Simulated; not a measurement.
# Tl4F8O2Se2, r2SCAN: a self-consistent calculation at fixed positions

Program: an electronic-structure code (development build), plane waves with its own PAW datasets. The cell is a known structure type with other elements put in, at an estimated volume, with no exact symmetry. It was generated, and needn't be a real material.

## Input

Lengths are in Å, energies in eV and positions fractional. Keys for the starting density, mixing and convergence are left out.

```yaml
crystal:
  lattice:
    - [6.18724855, 0.2604789, 0.0768655]
    - [2.80882052, -6.57078331, -0.17235777]
    - [-0.08232952, -0.20649085, -6.4498236]
  atoms:
    - { symbol: Tl, position: [0.568159, 0.862076, 0.748205] }
    - { symbol: Tl, position: [0.434986, 0.135421, 0.233494] }
    - { symbol: F, position: [0.120614, 0.233165, 0.940494] }
    - { symbol: F, position: [0.894635, 0.766304, 0.460925] }
    - { symbol: F, position: [0.320496, 0.782585, 0.04642] }
    - { symbol: F, position: [0.666342, 0.229302, 0.555092] }
    - { symbol: F, position: [0.865234, 0.80402, 0.050625] }
    - { symbol: F, position: [0.125343, 0.205863, 0.557154] }
    - { symbol: F, position: [0.661973, 0.220316, 0.9559] }
    - { symbol: F, position: [0.336088, 0.777358, 0.445859] }
    - { symbol: Tl, position: [0.243107, 0.518405, 0.73757] }
    - { symbol: Tl, position: [0.756598, 0.486227, 0.252389] }
    - { symbol: O, position: [0.789702, 0.437237, 0.751686] }
    - { symbol: O, position: [0.230106, 0.533171, 0.245701] }
    - { symbol: Se, position: [0.896014, 0.207389, 0.740245] }
    - { symbol: Se, position: [0.105097, 0.798688, 0.254574] }
kpoints:
  mp_grid: { grid: [3, 3, 3], shift: [0.0, 0.5, 0.0] }
magnetization:
  spin_polarized: false
scf:
  occupations: { method: fermi_dirac }
  lower_state_search: "off"
hamiltonian:
  pseudopotentials: { kind: paw }
  xc: r2scan
basis:
  ecutwfc: 500
```

## Result

- Free energy: -64402.5578 eV per cell, -4025.1599 eV per atom (its zero depends on the PAW datasets)
- Energy extrapolated to zero smearing: -64402.5578 eV per cell
- Valence electrons: 152
- k-points at the start of the run: 14
- Spin: not polarised

Electrons near each atom are the smooth valence density's integral over a sphere (radii in Å: Tl 1.40, F 0.96, O 0.95, Se 1.40). The spheres may overlap, only waves up to 11 Å⁻¹ are summed, and the values aren't ionic charges.

| Atom | Electrons |
|---|---|
| Tl 1 | 11.13 |
| Tl 2 | 11.15 |
| F 3 | 6.75 |
| F 4 | 6.72 |
| F 5 | 6.74 |
| F 6 | 6.79 |
| F 7 | 6.72 |
| F 8 | 6.74 |
| F 9 | 6.73 |
| F 10 | 6.77 |
| Tl 11 | 11.13 |
| Tl 12 | 11.12 |
| O 13 | 5.97 |
| O 14 | 5.65 |
| Se 15 | 17.03 |
| Se 16 | 16.01 |

Long-wave Fourier components of the smooth valence density, as its integral over the cell times exp(-iG·r), in electrons:

| h k l | d, Å | Re | Im |
|---|---|---|---|
| 0 1 0 | 6.673 | -0.38 | -0.98 |
| 0 0 1 | 6.439 | -0.89 | 1.03 |
| 1 0 0 | 5.787 | 11.6 | -0.53 |
| 1 1 0 | 5.431 | 12.1 | 0.15 |
| 0 1 1 | 4.784 | 29.2 | -1.48 |
| 0 1 -1 | 4.497 | -25.1 | -0.86 |
| 1 0 -1 | 4.408 | 13.9 | -0.96 |
| 1 0 1 | 4.207 | -18.0 | 1.74 |
| 1 1 1 | 4.165 | 14.6 | 0.93 |
| 1 1 -1 | 4.138 | -18.3 | 1.99 |
| 1 -1 0 | 3.760 | -23.6 | 0.01 |
| 1 2 0 | 3.474 | -22.3 | 0.57 |
| 1 -1 -1 | 3.343 | 44.2 | 1.51 |
| 0 2 0 | 3.337 | -39.9 | 2.85 |

This state isn't known to be the ground state.
